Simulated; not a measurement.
# Hf2Si2N2, HSE06: a self-consistent calculation at fixed positions

Program: an electronic-structure code (development build), plane waves with its own PAW datasets. The cell is a known structure type with other elements put in, at an estimated volume. It was generated, and needn't be a real material.

## Input

Lengths are in Å, energies in eV and positions fractional. Keys for the starting density, mixing and convergence are left out.

```yaml
crystal:
  lattice:
    - [3.140649, 0.0, 0.0]
    - [0.0, 3.140649, 0.0]
    - [0.0, 0.0, 8.32657]
  atoms:
    - { symbol: Hf, position: [0.0, 0.5, 0.217] }
    - { symbol: Hf, position: [0.5, 0.0, 0.783] }
    - { symbol: Si, position: [0.0, 0.0, 0.0] }
    - { symbol: Si, position: [0.5, 0.5, 0.0] }
    - { symbol: "N", position: [0.0, 0.5, 0.645] }
    - { symbol: "N", position: [0.5, 0.0, 0.355] }
kpoints:
  mp_grid: { grid: [4, 4, 1], shift: [0, 0, 0] }
magnetization:
  spin_polarized: false
scf:
  occupations: { method: fermi_dirac }
hamiltonian:
  pseudopotentials: { kind: paw }
  xc: hse06
basis:
  ecutwfc: 420
```

## Result

The hybrid ran on the mesh above. Its free energy and density were then corrected to a 6×6×2 mesh, by adding the change that a PBE run showed between the two meshes.

- Free energy: -33477.0257 eV per cell, -5579.5043 eV per atom (its zero depends on the PAW datasets)
- Valence electrons: 70
- k-points at the start of the run: 6
- Spin: not polarised

Electrons near each atom are the smooth valence density's integral over a sphere (radii in Å: Hf 1.40, Si 1.40, N 1.02). The spheres may overlap, only waves up to 11 Å⁻¹ are summed, and the values aren't ionic charges.

| Atom | Electrons |
|---|---|
| Hf 1 | 24.48 |
| Hf 2 | 24.48 |
| Si 3 | 5.06 |
| Si 4 | 5.06 |
| N 5 | 4.46 |
| N 6 | 4.46 |

Long-wave Fourier components of the smooth valence density, as its integral over the cell times exp(-iG·r), in electrons:

| h k l | d, Å | Re | Im |
|---|---|---|---|
| 0 0 1 | 8.327 | 11.0 | 0.00 |
| 0 0 2 | 4.163 | -35.5 | 0.00 |
| 0 1 1 | 2.939 | 0.00 | 28.4 |
| 0 1 -1 | 2.939 | 0.00 | -28.4 |
| 1 0 1 | 2.939 | 0.00 | -28.4 |
| 1 0 -1 | 2.939 | 0.00 | 28.4 |
| 0 0 3 | 2.776 | -12.0 | 0.00 |
| 0 1 2 | 2.507 | 0.00 | 17.8 |
| 0 1 -2 | 2.507 | 0.00 | -17.8 |
| 1 0 2 | 2.507 | 0.00 | -17.8 |
| 1 0 -2 | 2.507 | 0.00 | 17.8 |
| 1 1 0 | 2.221 | -31.0 | 0.00 |
| 1 -1 0 | 2.221 | -31.0 | 0.00 |
| 1 1 1 | 2.146 | -2.40 | 0.00 |

This state isn't known to be the ground state.
